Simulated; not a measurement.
# FeSnAg2S4, r2SCAN: a self-consistent calculation at fixed positions

Program: an electronic-structure code (development build), plane waves with its own PAW datasets. The cell is strained, with displaced atoms. It was generated, and needn't be a real material.

## Input

Lengths are in Å, energies in eV and positions fractional. Keys for the starting density, mixing and convergence are left out.

```yaml
crystal:
  lattice:
    - [0.013696, 5.792728, -0.01907]
    - [5.818172, 0.013696, -0.017714]
    - [2.932846, 2.921418, -5.563368]
  atoms:
    - { symbol: Fe, position: [0.993569, 0.011214, 0.988115] }
    - { symbol: Sn, position: [0.496515, 0.520141, 0.994194] }
    - { symbol: Ag, position: [0.273441, 0.781852, 0.483519] }
    - { symbol: Ag, position: [0.740877, 0.26273, 0.500499] }
    - { symbol: S, position: [0.368755, 0.404868, 0.711318] }
    - { symbol: S, position: [0.621405, 0.115119, 0.270599] }
    - { symbol: S, position: [0.895551, 0.869645, 0.745219] }
    - { symbol: S, position: [0.122461, 0.60124, 0.279231] }
kpoints:
  mp_grid: { grid: [4, 4, 3], shift: [0.5, 0.0, 0.5] }
magnetization:
  spin_polarized: false
scf:
  occupations: { method: gaussian, width: 0.0247 }
  lower_state_search: "off"
hamiltonian:
  pseudopotentials: { kind: paw }
  xc: r2scan
basis:
  ecutwfc: 500
```

## Result

- Free energy: -29354.3033 eV per cell, -3669.2879 eV per atom (its zero depends on the PAW datasets)
- Energy extrapolated to zero smearing: -29354.3028 eV per cell
- Valence electrons: 92
- k-points at the start of the run: 24
- Spin: not polarised

Electrons near each atom are the smooth valence density's integral over a sphere (radii in Å: Fe 1.40, Sn 1.40, Ag 1.40, S 1.32). The spheres may overlap, only waves up to 11 Å⁻¹ are summed, and the values aren't ionic charges.

| Atom | Electrons |
|---|---|
| Fe 1 | 15.07 |
| Sn 2 | 12.13 |
| Ag 3 | 18.39 |
| Ag 4 | 18.20 |
| S 5 | 5.38 |
| S 6 | 5.43 |
| S 7 | 5.38 |
| S 8 | 5.38 |

Long-wave Fourier components of the smooth valence density, as its integral over the cell times exp(-iG·r), in electrons:

| h k l | d, Å | Re | Im |
|---|---|---|---|
| 0 0 1 | 5.545 | -10.3 | -0.23 |
| 0 1 1 | 5.165 | 2.56 | 1.17 |
| 1 0 1 | 5.148 | 5.31 | 2.53 |
| 0 1 0 | 5.139 | 3.92 | 0.59 |
| 1 0 0 | 5.121 | 0.02 | -0.05 |
| 1 1 1 | 4.115 | -6.74 | 3.64 |
| 1 -1 0 | 4.095 | -7.25 | 1.01 |
| 1 1 2 | 3.318 | 47.2 | -13.1 |
| 1 -1 1 | 3.295 | 47.3 | 19.3 |
| 1 -1 -1 | 3.294 | 47.0 | -9.48 |
| 1 1 0 | 3.290 | 46.5 | 5.92 |
| 0 1 2 | 3.129 | 1.60 | 1.65 |
| 1 0 2 | 3.125 | 2.14 | 2.48 |
| 0 1 -1 | 3.111 | 1.72 | 0.74 |

This state isn't known to be the ground state.
